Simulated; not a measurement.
# H2LaTl10, a composed functional: a self-consistent calculation at fixed positions

Program: an electronic-structure code (development build), plane waves with its own PAW datasets. The cell is a stack of two films. It was generated, and needn't be a real material.

## Input

Lengths are in Å, energies in eV and positions fractional. Keys for the starting density, mixing and convergence are left out.

```yaml
crystal:
  lattice:
    - [3.623906, 0.054566, 0.111006]
    - [-1.859207, -3.239251, -0.133437]
    - [0.835941, 0.67768, 27.568254]
  atoms:
    - { symbol: H, position: [0.629195, 0.045335, 0.100201] }
    - { symbol: H, position: [0.3121, 0.411105, 0.032798] }
    - { symbol: La, position: [0.958438, 0.727072, 0.069062] }
    - { symbol: Tl, position: [0.779823, 0.507927, 0.268367] }
    - { symbol: Tl, position: [0.827299, 0.529279, 0.438437] }
    - { symbol: Tl, position: [0.827312, 0.533431, 0.606566] }
    - { symbol: Tl, position: [0.802704, 0.503328, 0.771983] }
    - { symbol: Tl, position: [0.827051, 0.511865, 0.940409] }
    - { symbol: Tl, position: [0.472647, 0.874094, 0.183464] }
    - { symbol: Tl, position: [0.481971, 0.860674, 0.351741] }
    - { symbol: Tl, position: [0.477075, 0.841321, 0.523386] }
    - { symbol: Tl, position: [0.493957, 0.851733, 0.68723] }
    - { symbol: Tl, position: [0.472424, 0.875634, 0.855467] }
kpoints:
  mp_grid: { grid: [6, 6, 1], shift: [0.5, 0.5, 0.5] }
magnetization:
  spin_polarized: false
scf:
  occupations: { method: fermi_dirac }
  lower_state_search: "off"
hamiltonian:
  pseudopotentials: { kind: paw }
  xc:
    exchange: { pbe: { weight: 1.0, kappa: 0.522, mu: 0.1147 } }
    correlation: pbesol
basis:
  ecutwfc: 420
```

## Result

- Free energy: -118935.7344 eV per cell, -9148.9026 eV per atom (its zero depends on the PAW datasets)
- Energy extrapolated to zero smearing: -118935.6433 eV per cell
- Valence electrons: 143
- k-points at the start of the run: 18
- Spin: not polarised

Electrons near each atom are the smooth valence density's integral over a sphere (radii in Å: H 0.66, La 1.40, Tl 1.40). The spheres may overlap, only waves up to 11 Å⁻¹ are summed, and the values aren't ionic charges.

| Atom | Electrons |
|---|---|
| H 1 | 0.68 |
| H 2 | 0.65 |
| La 3 | 8.29 |
| Tl 4 | 11.30 |
| Tl 5 | 11.29 |
| Tl 6 | 11.33 |
| Tl 7 | 11.31 |
| Tl 8 | 11.24 |
| Tl 9 | 11.26 |
| Tl 10 | 11.30 |
| Tl 11 | 11.31 |
| Tl 12 | 11.32 |
| Tl 13 | 11.31 |

Long-wave Fourier components of the smooth valence density, as its integral over the cell times exp(-iG·r), in electrons:

| h k l | d, Å | Re | Im |
|---|---|---|---|
| 0 0 1 | 27.506 | -10.4 | 4.29 |
| 0 0 2 | 13.753 | -7.22 | 4.47 |
| 0 0 3 | 9.169 | -3.04 | 5.28 |
| 0 0 4 | 6.877 | -2.05 | 1.35 |
| 0 0 5 | 5.501 | -2.53 | -1.61 |
| 0 0 6 | 4.584 | -4.30 | -1.79 |
| 0 0 7 | 3.929 | -9.20 | -1.99 |
| 0 0 8 | 3.438 | -12.3 | 0.95 |
| 0 1 0 | 3.208 | -13.6 | 36.0 |
| 0 1 -1 | 3.204 | 1.52 | -0.84 |
| 1 -1 1 | 3.196 | 5.78 | -6.58 |
| 1 -1 0 | 3.189 | -36.6 | -13.8 |
| 0 1 1 | 3.169 | 1.62 | -9.17 |
| 1 -1 2 | 3.160 | 8.58 | -8.27 |

This state isn't known to be the ground state.
